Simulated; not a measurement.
# Cs4Ga2As4, PBE: a self-consistent calculation at fixed positions

Program: an electronic-structure code (development build), plane waves with its own PAW datasets. The cell is a known structure type with other elements put in, then strained and with its atoms displaced. It was generated, and needn't be a real material.

## Input

Lengths are in Å, energies in eV and positions fractional. Keys for the starting density, mixing and convergence are left out.

```yaml
crystal:
  lattice:
    - [-0.020114, 0.050529, 6.588291]
    - [7.338102, -3.756618, 3.241754]
    - [7.330989, 3.704742, -3.286949]
  atoms:
    - { symbol: Cs, position: [0.333345, 0.011914, 0.685124] }
    - { symbol: Cs, position: [0.670862, 0.984086, 0.309674] }
    - { symbol: Cs, position: [0.166647, 0.684274, 0.030181] }
    - { symbol: Cs, position: [0.840087, 0.312819, 0.978663] }
    - { symbol: Ga, position: [0.25336, 0.502094, 0.498826] }
    - { symbol: Ga, position: [0.755738, 0.503039, 0.504519] }
    - { symbol: As, position: [0.336537, 0.744008, 0.439822] }
    - { symbol: As, position: [0.65628, 0.254591, 0.567625] }
    - { symbol: As, position: [0.152133, 0.436049, 0.748772] }
    - { symbol: As, position: [0.84538, 0.560161, 0.249375] }
kpoints:
  mp_grid: { grid: [4, 3, 3], shift: [0.0, 0.0, 0.0] }
magnetization:
  spin_polarized: false
scf:
  occupations: { method: fermi_dirac }
  lower_state_search: "off"
hamiltonian:
  pseudopotentials: { kind: paw }
  xc: pbe
basis:
  ecutwfc: 420
```

## Result

- Free energy: -49677.3327 eV per cell, -4967.7333 eV per atom (its zero depends on the PAW datasets)
- Energy extrapolated to zero smearing: -49677.1864 eV per cell
- Valence electrons: 122
- k-points at the start of the run: 19
- Spin: not polarised

Electrons near each atom are the smooth valence density's integral over a sphere (radii in Å: Cs 1.40, Ga 1.40, As 1.40). The spheres may overlap, only waves up to 11 Å⁻¹ are summed, and the values aren't ionic charges.

| Atom | Electrons |
|---|---|
| Cs 1 | 6.71 |
| Cs 2 | 6.70 |
| Cs 3 | 6.70 |
| Cs 4 | 6.70 |
| Ga 5 | 12.35 |
| Ga 6 | 12.29 |
| As 7 | 14.11 |
| As 8 | 14.07 |
| As 9 | 14.09 |
| As 10 | 14.05 |

Long-wave Fourier components of the smooth valence density, as its integral over the cell times exp(-iG·r), in electrons:

| h k l | d, Å | Re | Im |
|---|---|---|---|
| 0 1 1 | 7.334 | 38.8 | -0.73 |
| 0 1 0 | 6.705 | -41.9 | 0.20 |
| 0 0 1 | 6.666 | -40.8 | 0.38 |
| 1 0 -1 | 6.023 | 0.64 | 1.28 |
| 1 1 0 | 5.996 | 0.61 | 0.10 |
| 1 0 0 | 4.991 | 1.40 | -0.26 |
| 1 1 -1 | 4.915 | -2.62 | -0.37 |
| 1 -1 -1 | 4.144 | 20.4 | 0.61 |
| 0 2 1 | 4.111 | -25.9 | 0.07 |
| 1 1 1 | 4.109 | -20.1 | -0.57 |
| 0 1 2 | 4.085 | -24.4 | 1.75 |
| 1 2 0 | 4.083 | 20.0 | 1.05 |
| 1 0 -2 | 4.083 | -21.2 | -1.74 |
| 1 -1 -2 | 3.938 | 2.06 | -1.04 |

This state isn't known to be the ground state.
